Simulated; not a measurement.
# Mo2Cd2N8, PBE: a self-consistent calculation at fixed positions

Program: an electronic-structure code (development build), plane waves with its own PAW datasets. The cell is a slab in vacuum. It was generated, and needn't be a real material.

## Input

Lengths are in Å, energies in eV and positions fractional. Keys for the starting density, mixing and convergence are left out.

```yaml
crystal:
  lattice:
    - [8.241104, 0.0, 0.0]
    - [-3.214604, -6.48758, 0.0]
    - [0.0, 0.0, 10.36072]
  atoms:
    - { symbol: Mo, position: [0.86082, 0.164791, 0.067402] }
    - { symbol: Mo, position: [0.273604, 0.638574, 0.096028] }
    - { symbol: Cd, position: [0.777528, 0.615267, 0.102453] }
    - { symbol: Cd, position: [0.357048, 0.175038, 0.0511] }
    - { symbol: "N", position: [0.702918, 0.284822, 0.107439] }
    - { symbol: "N", position: [0.772722, 0.915228, 0.138048] }
    - { symbol: "N", position: [0.440037, 0.490613, 0.074998] }
    - { symbol: "N", position: [0.390994, 0.87933, 0.028435] }
    - { symbol: "N", position: [0.046859, 0.309757, 0.193025] }
    - { symbol: "N", position: [0.035931, 0.724076, 0.167952] }
    - { symbol: "N", position: [0.321099, 0.143216, 0.264219] }
    - { symbol: "N", position: [0.349817, 0.725659, 0.297969] }
kpoints:
  mp_grid: { grid: [3, 3, 1], shift: [0.5, 0.0, 0.0] }
magnetization:
  spin_polarized: false
scf:
  occupations: { method: fermi_dirac }
  lower_state_search: "off"
hamiltonian:
  pseudopotentials: { kind: paw }
  xc: pbe
basis:
  ecutwfc: 420
```

## Result

- Free energy: -29468.3949 eV per cell, -2455.6996 eV per atom (its zero depends on the PAW datasets)
- Energy extrapolated to zero smearing: -29468.1655 eV per cell
- Valence electrons: 108
- k-points at the start of the run: 5
- Spin: not polarised

Electrons near each atom are the smooth valence density's integral over a sphere (radii in Å: Mo 1.40, Cd 1.40, N 1.02). The spheres may overlap, only waves up to 11 Å⁻¹ are summed, and the values aren't ionic charges.

| Atom | Electrons |
|---|---|
| Mo 1 | 13.36 |
| Mo 2 | 12.97 |
| Cd 3 | 18.82 |
| Cd 4 | 18.74 |
| N 5 | 4.66 |
| N 6 | 4.78 |
| N 7 | 4.57 |
| N 8 | 4.87 |
| N 9 | 4.51 |
| N 10 | 4.38 |
| N 11 | 4.13 |
| N 12 | 4.19 |

Long-wave Fourier components of the smooth valence density, as its integral over the cell times exp(-iG·r), in electrons:

| h k l | d, Å | Re | Im |
|---|---|---|---|
| 0 0 1 | 10.361 | 74.1 | -58.8 |
| 1 0 0 | 7.384 | -6.86 | -5.07 |
| 1 -1 0 | 6.515 | 0.22 | -9.00 |
| 0 1 0 | 6.488 | -5.44 | -3.18 |
| 1 0 1 | 6.013 | -7.57 | 0.78 |
| 1 0 -1 | 6.013 | -4.65 | 3.16 |
| 1 -1 1 | 5.515 | -0.53 | -9.07 |
| 1 -1 -1 | 5.515 | 5.48 | -9.29 |
| 0 1 1 | 5.499 | -0.88 | -0.37 |
| 0 1 -1 | 5.499 | -6.56 | -12.6 |
| 0 0 2 | 5.180 | 23.2 | -62.7 |
| 1 0 2 | 4.241 | 0.25 | -2.69 |
| 1 0 -2 | 4.241 | -21.7 | 3.45 |
| 2 -1 0 | 4.081 | -2.69 | 19.2 |

This state isn't known to be the ground state.
